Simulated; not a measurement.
# Fe2Dy4, r2SCAN: a self-consistent calculation at fixed positions

Program: an electronic-structure code (development build), plane waves with its own PAW datasets. The cell is a known structure type with other elements put in, then strained and with its atoms displaced. It was generated, and needn't be a real material.

## Input

Lengths are in Å, energies in eV and positions fractional. Keys for the starting density, mixing and convergence are left out.

```yaml
crystal:
  lattice:
    - [-3.632373, 3.701013, 3.209788]
    - [3.581368, -3.641195, 3.08334]
    - [3.559182, 3.568004, -3.141536]
  atoms:
    - { symbol: Fe, position: [0.248053, 0.227048, 0.998284] }
    - { symbol: Fe, position: [0.745846, 0.769908, 0.999689] }
    - { symbol: Dy, position: [0.687159, 0.172995, 0.867499] }
    - { symbol: Dy, position: [0.189793, 0.316305, 0.507779] }
    - { symbol: Dy, position: [0.338186, 0.845551, 0.145954] }
    - { symbol: Dy, position: [0.848812, 0.685197, 0.517127] }
kpoints:
  mp_grid: { grid: [4, 4, 4], shift: [0.0, 0.5, 0.0] }
magnetization:
  spin_polarized: false
scf:
  occupations: { method: fermi_dirac }
  lower_state_search: standard
hamiltonian:
  pseudopotentials: { kind: paw }
  xc: r2scan
basis:
  ecutwfc: 500
```

## Result

- Free energy: -51422.2627 eV per cell, -8570.3771 eV per atom (its zero depends on the PAW datasets)
- Energy extrapolated to zero smearing: -51421.6123 eV per cell
- Valence electrons: 112
- k-points at the start of the run: 32
- Spin: not polarised

Electrons near each atom are the smooth valence density's integral over a sphere (radii in Å: Fe 1.40, Dy 1.40). The spheres may overlap, only waves up to 11 Å⁻¹ are summed, and the values aren't ionic charges.

| Atom | Electrons |
|---|---|
| Fe 1 | 15.41 |
| Fe 2 | 15.40 |
| Dy 3 | 17.81 |
| Dy 4 | 17.81 |
| Dy 5 | 17.81 |
| Dy 6 | 17.80 |

Long-wave Fourier components of the smooth valence density, as its integral over the cell times exp(-iG·r), in electrons:

| h k l | d, Å | Re | Im |
|---|---|---|---|
| 1 -1 0 | 5.144 | 15.3 | -1.39 |
| 0 0 1 | 5.042 | 16.7 | 1.89 |
| 1 0 0 | 4.801 | 0.44 | -0.71 |
| 1 0 -1 | 4.758 | -2.40 | 0.16 |
| 0 1 -1 | 4.713 | 6.87 | 1.19 |
| 0 1 0 | 4.683 | 7.48 | -0.87 |
| 1 -1 1 | 3.634 | -11.0 | 4.91 |
| 1 -1 -1 | 3.569 | -9.59 | 0.40 |
| 1 1 -1 | 3.146 | 28.2 | -4.23 |
| 2 -1 0 | 2.927 | 30.2 | -6.84 |
| 2 -1 -1 | 2.900 | -38.4 | 4.40 |
| 1 0 1 | 2.872 | -35.8 | 5.33 |
| 1 -2 1 | 2.870 | 35.9 | -4.50 |
| 0 1 -2 | 2.850 | -30.8 | -2.27 |

This state isn't known to be the ground state.
